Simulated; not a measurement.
# Be8B2, PBE0: a self-consistent calculation at fixed positions

Program: an electronic-structure code (development build), plane waves with its own PAW datasets. The cell is strained, with displaced atoms. It was generated, and needn't be a real material.

## Input

Lengths are in Å, energies in eV and positions fractional. Keys for the starting density, mixing and convergence are left out.

```yaml
crystal:
  lattice:
    - [3.303627, 0.050922, 0.033426]
    - [0.050922, 3.442757, 0.063205]
    - [0.069947, 0.132264, 6.76288]
  atoms:
    - { symbol: Be, position: [0.018617, 0.054776, 0.99993] }
    - { symbol: Be, position: [0.517877, 0.486409, 0.011034] }
    - { symbol: Be, position: [0.017125, 0.49259, 0.491391] }
    - { symbol: Be, position: [0.46639, 0.999653, 0.515242] }
    - { symbol: B, position: [0.975686, 0.473418, 0.161806] }
    - { symbol: B, position: [0.483409, 0.015498, 0.833414] }
    - { symbol: Be, position: [0.990182, 0.00279, 0.312891] }
    - { symbol: Be, position: [0.494522, 0.478652, 0.291137] }
    - { symbol: Be, position: [0.473394, 0.515219, 0.68791] }
    - { symbol: Be, position: [0.010688, 0.00948, 0.705073] }
kpoints:
  mp_grid: { grid: [3, 3, 2], shift: [0, 0, 0] }
magnetization:
  spin_polarized: false
scf:
  occupations: { method: fermi_dirac, width: 0.0356 }
hamiltonian:
  pseudopotentials: { kind: paw }
  xc: pbe0
basis:
  ecutwfc: 420
```

## Result

The hybrid ran on the mesh above. Its free energy and density were then corrected to a 5×5×3 mesh, by adding the change that a PBE run showed between the two meshes.

- Free energy: -1054.3549 eV per cell, -105.4355 eV per atom (its zero depends on the PAW datasets)
- Valence electrons: 22
- k-points at the start of the run: 10
- Spin: not polarised

Electrons near each atom are the smooth valence density's integral over a sphere (radii in Å: Be 1.31, B 1.15). The spheres may overlap, only waves up to 11 Å⁻¹ are summed, and the values aren't ionic charges.

| Atom | Electrons |
|---|---|
| Be 1 | 2.64 |
| Be 2 | 2.63 |
| Be 3 | 2.56 |
| Be 4 | 2.62 |
| B 5 | 3.30 |
| B 6 | 3.21 |
| Be 7 | 2.55 |
| Be 8 | 2.76 |
| Be 9 | 2.58 |
| Be 10 | 2.78 |

Long-wave Fourier components of the smooth valence density, as its integral over the cell times exp(-iG·r), in electrons:

| h k l | d, Å | Re | Im |
|---|---|---|---|
| 0 0 1 | 6.758 | 0.62 | 0.00 |
| 0 1 0 | 3.440 | -0.03 | -1.01 |
| 0 0 2 | 3.379 | -0.92 | -0.28 |
| 1 0 0 | 3.302 | 0.02 | -0.39 |
| 0 1 1 | 3.113 | -0.36 | 2.45 |
| 0 1 -1 | 3.020 | 0.13 | -3.25 |
| 1 0 1 | 2.990 | 0.56 | -2.11 |
| 1 0 -1 | 2.944 | -0.52 | 2.73 |
| 0 1 2 | 2.457 | -0.11 | 1.93 |
| 1 1 0 | 2.418 | -0.72 | -0.58 |
| 1 0 2 | 2.385 | 0.25 | -1.47 |
| 0 1 -2 | 2.367 | -0.02 | -1.71 |
| 1 -1 0 | 2.348 | -0.73 | -0.14 |
| 1 0 -2 | 2.339 | -0.11 | 1.18 |

This state isn't known to be the ground state.
